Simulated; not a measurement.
# Ca3Mg6Sb6, r2SCAN: a self-consistent calculation at fixed positions

Program: an electronic-structure code (development build), plane waves with its own PAW datasets. The cell is a slab in vacuum. It was generated, and needn't be a real material.

## Input

Lengths are in Å, energies in eV and positions fractional. Keys for the starting density, mixing and convergence are left out.

```yaml
crystal:
  lattice:
    - [4.653066, 0.0, 0.0]
    - [-2.317164, 8.769769, 0.0]
    - [0.0, 0.0, 26.05687288]
  atoms:
    - { symbol: Ca, position: [0.756418, 0.094141, 0.38170469] }
    - { symbol: Ca, position: [0.41736, 0.316096, 0.50904942] }
    - { symbol: Ca, position: [0.071724, 0.533788, 0.635828] }
    - { symbol: Mg, position: [0.019559, 0.540326, 0.40487178] }
    - { symbol: Mg, position: [0.582987, 0.741128, 0.54509784] }
    - { symbol: Mg, position: [0.214582, 0.963596, 0.67379048] }
    - { symbol: Mg, position: [0.572623, 0.628431, 0.32620952] }
    - { symbol: Mg, position: [0.171556, 0.828837, 0.45240008] }
    - { symbol: Mg, position: [0.793202, 0.089521, 0.5765748] }
    - { symbol: Sb, position: [0.208731, 0.836415, 0.34784551] }
    - { symbol: Sb, position: [0.866181, 0.104729, 0.47333572] }
    - { symbol: Sb, position: [0.454598, 0.277849, 0.62849287] }
    - { symbol: Sb, position: [0.397812, 0.372915, 0.37160815] }
    - { symbol: Sb, position: [0.075004, 0.62204, 0.52448862] }
    - { symbol: Sb, position: [0.661255, 0.830828, 0.65381527] }
kpoints:
  mp_grid: { grid: [4, 2, 1], shift: [0.0, 0.5, 0.0] }
magnetization:
  spin_polarized: false
scf:
  occupations: { method: fermi_dirac, width: 0.0519 }
  lower_state_search: "off"
hamiltonian:
  pseudopotentials: { kind: paw }
  xc: r2scan
efield:
  axis: 3
  dipole_correction: true
  amplitude: 0.167
basis:
  ecutwfc: 500
```

## Result

- Free energy: -56024.5666 eV per cell, -3734.9711 eV per atom (its zero depends on the PAW datasets)
- Energy extrapolated to zero smearing: -56024.5666 eV per cell
- Valence electrons: 180
- k-points at the start of the run: 4
- Spin: not polarised

Electrons near each atom are the smooth valence density's integral over a sphere (radii in Å: Ca 1.40, Mg 1.40, Sb 1.40). The spheres may overlap, only waves up to 11 Å⁻¹ are summed, and the values aren't ionic charges.

| Atom | Electrons |
|---|---|
| Ca 1 | 8.59 |
| Ca 2 | 8.37 |
| Ca 3 | 8.33 |
| Mg 4 | 8.86 |
| Mg 5 | 9.03 |
| Mg 6 | 8.87 |
| Mg 7 | 8.87 |
| Mg 8 | 8.92 |
| Mg 9 | 8.83 |
| Sb 10 | 13.21 |
| Sb 11 | 13.41 |
| Sb 12 | 13.18 |
| Sb 13 | 13.26 |
| Sb 14 | 13.42 |
| Sb 15 | 13.28 |

Long-wave Fourier components of the smooth valence density, as the integral over the cell of the density times exp(-iG·r), in electrons:

| h k l | d, Å | Re | Im |
|---|---|---|---|
| 0 0 1 | 26.057 | -136 | 0.00 |
| 0 0 2 | 13.028 | 39.5 | 0.80 |
| 0 1 0 | 8.770 | 3.35 | 13.8 |
| 0 0 3 | 8.686 | 35.1 | -1.67 |
| 0 1 1 | 8.312 | 1.59 | 4.57 |
| 0 1 -1 | 8.312 | -3.95 | -17.0 |
| 0 1 2 | 7.275 | -3.94 | -15.7 |
| 0 1 -2 | 7.275 | -0.47 | 1.51 |
| 0 0 4 | 6.514 | -42.7 | 0.70 |
| 0 1 3 | 6.171 | -1.35 | 3.72 |
| 0 1 -3 | 6.171 | 4.32 | 14.0 |
| 0 1 4 | 5.229 | 11.0 | 21.9 |
| 0 1 -4 | 5.229 | -3.52 | -11.8 |
| 0 0 5 | 5.211 | -0.07 | 3.15 |

This state isn't known to be the ground state.
